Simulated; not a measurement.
# Cl4Be2, PBE: a self-consistent calculation at fixed positions

Program: an electronic-structure code (development build), plane waves with its own PAW datasets. The cell matches entry 1526848 of the Crystallography Open Database, at 0.973 times its volume per atom.

## Input

Lengths are in Å, energies in eV and positions fractional. Keys for the starting density, mixing and convergence are left out.

```yaml
crystal:
  lattice:
    - [0.0, 0.0, 5.179012]
    - [5.236479, 0.0, 0.0]
    - [2.61824, 4.858482, -2.589506]
  atoms:
    - { symbol: Cl, position: [0.11171, 0.09529, 0.22342] }
    - { symbol: Cl, position: [0.88829, 0.90471, 0.77658] }
    - { symbol: Cl, position: [0.38829, 0.31871, 0.77658] }
    - { symbol: Cl, position: [0.61171, 0.68129, 0.22342] }
    - { symbol: Be, position: [0.25, 0.0, 0.0] }
    - { symbol: Be, position: [0.75, 0.0, 0.0] }
kpoints:
  mp_grid: { grid: [4, 4, 4], shift: [0.0, 0.0, 0.0] }
magnetization:
  spin_polarized: false
scf:
  occupations: { method: fermi_dirac }
  lower_state_search: "off"
hamiltonian:
  pseudopotentials: { kind: paw }
  xc: pbe
basis:
  ecutwfc: 420
```

## Result

- Free energy: -4512.0118 eV per cell, -752.0020 eV per atom (its zero depends on the PAW datasets)
- Energy extrapolated to zero smearing: -4512.0118 eV per cell
- Valence electrons: 32
- k-points at the start of the run: 18
- Spin: not polarised

Electrons near each atom are the smooth valence density's integral over a sphere (radii in Å: Cl 1.28, Be 1.31). The spheres may overlap, only waves up to 11 Å⁻¹ are summed, and the values aren't ionic charges.

| Atom | Electrons |
|---|---|
| Cl 1 | 6.33 |
| Cl 2 | 6.33 |
| Cl 3 | 6.33 |
| Cl 4 | 6.33 |
| Be 5 | 2.75 |
| Be 6 | 2.75 |

Long-wave Fourier components of the smooth valence density, as its integral over the cell times exp(-iG·r), in electrons:

| h k l | d, Å | Re | Im |
|---|---|---|---|
| 0 0 1 | 4.859 | 5.91 | 0.00 |
| 0 1 0 | 4.610 | 6.41 | 0.00 |
| 0 1 1 | 4.610 | 6.41 | 0.00 |
| 1 1 1 | 2.935 | -12.9 | 0.00 |
| 1 -1 0 | 2.935 | 12.9 | 0.00 |
| 1 1 -1 | 2.935 | 12.9 | 0.00 |
| 1 -1 -2 | 2.935 | -12.9 | 0.00 |
| 0 1 2 | 2.755 | -0.97 | 0.00 |
| 0 1 -1 | 2.755 | -0.97 | 0.00 |
| 0 2 1 | 2.618 | -8.69 | 0.00 |
| 2 0 -1 | 2.590 | 10.5 | 0.00 |
| 0 0 2 | 2.429 | -8.40 | 0.00 |
| 0 2 0 | 2.305 | -0.93 | 0.00 |
| 0 2 2 | 2.305 | -0.93 | 0.00 |

This state isn't known to be the ground state.
